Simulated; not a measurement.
# Mg2Cu2Ge2O2, a composed functional: a self-consistent calculation at fixed positions

Program: an electronic-structure code (development build), plane waves with its own PAW datasets. The cell is a known structure type with other elements put in, then strained and with its atoms displaced. It was generated, and needn't be a real material.

## Input

Lengths are in Å, energies in eV and positions fractional. Keys for the starting density, mixing and convergence are left out.

```yaml
crystal:
  lattice:
    - [3.640053, 0.018979, -0.053026]
    - [0.018979, 3.711861, 0.006923]
    - [-0.115083, 0.015024, 8.167805]
  atoms:
    - { symbol: Mg, position: [0.26181, 0.26532, 0.655462] }
    - { symbol: Mg, position: [0.758406, 0.777921, 0.326716] }
    - { symbol: Cu, position: [0.743012, 0.191061, 0.969785] }
    - { symbol: Cu, position: [0.227796, 0.775066, 0.017696] }
    - { symbol: Ge, position: [0.28406, 0.279062, 0.173821] }
    - { symbol: Ge, position: [0.711636, 0.73978, 0.824547] }
    - { symbol: O, position: [0.809236, 0.162239, 0.484035] }
    - { symbol: O, position: [0.237488, 0.82753, 0.493575] }
kpoints:
  mp_grid: { grid: [5, 5, 3], shift: [0.5, 0.5, 0.0] }
magnetization:
  spin_polarized: false
scf:
  occupations: { method: fermi_dirac }
  lower_state_search: "off"
hamiltonian:
  pseudopotentials: { kind: paw }
  xc: { exchange: slater, correlation: lda }
basis:
  ecutwfc: 420
```

## Result

- Free energy: -26453.9436 eV per cell, -3306.7430 eV per atom (its zero depends on the PAW datasets)
- Energy extrapolated to zero smearing: -26453.8847 eV per cell
- Valence electrons: 98
- k-points at the start of the run: 38
- Spin: not polarised

Electrons near each atom are the smooth valence density's integral over a sphere (radii in Å: Mg 1.40, Cu 1.40, Ge 1.40, O 0.95). The spheres may overlap, only waves up to 11 Å⁻¹ are summed, and the values aren't ionic charges.

| Atom | Electrons |
|---|---|
| Mg 1 | 9.02 |
| Mg 2 | 9.26 |
| Cu 3 | 19.23 |
| Cu 4 | 19.11 |
| Ge 5 | 13.18 |
| Ge 6 | 13.42 |
| O 7 | 5.48 |
| O 8 | 5.46 |

Long-wave Fourier components of the smooth valence density, as its integral over the cell times exp(-iG·r), in electrons:

| h k l | d, Å | Re | Im |
|---|---|---|---|
| 0 0 1 | 8.165 | 26.8 | 0.12 |
| 0 0 2 | 4.083 | 20.7 | 2.94 |
| 0 1 0 | 3.712 | 11.1 | 1.14 |
| 1 0 0 | 3.639 | -1.35 | -0.21 |
| 0 1 1 | 3.384 | 0.34 | 1.32 |
| 0 1 -1 | 3.374 | 3.18 | 1.82 |
| 1 0 -1 | 3.360 | 6.85 | 2.48 |
| 1 0 1 | 3.289 | -12.0 | -0.76 |
| 1 0 -2 | 2.756 | 40.7 | -2.60 |
| 0 1 2 | 2.752 | -6.42 | 4.52 |
| 0 1 -2 | 2.741 | 30.0 | -4.44 |
| 0 0 3 | 2.722 | 11.9 | 3.20 |
| 1 0 2 | 2.679 | -29.1 | -2.03 |
| 1 1 0 | 2.612 | 3.87 | 7.78 |

This state isn't known to be the ground state.
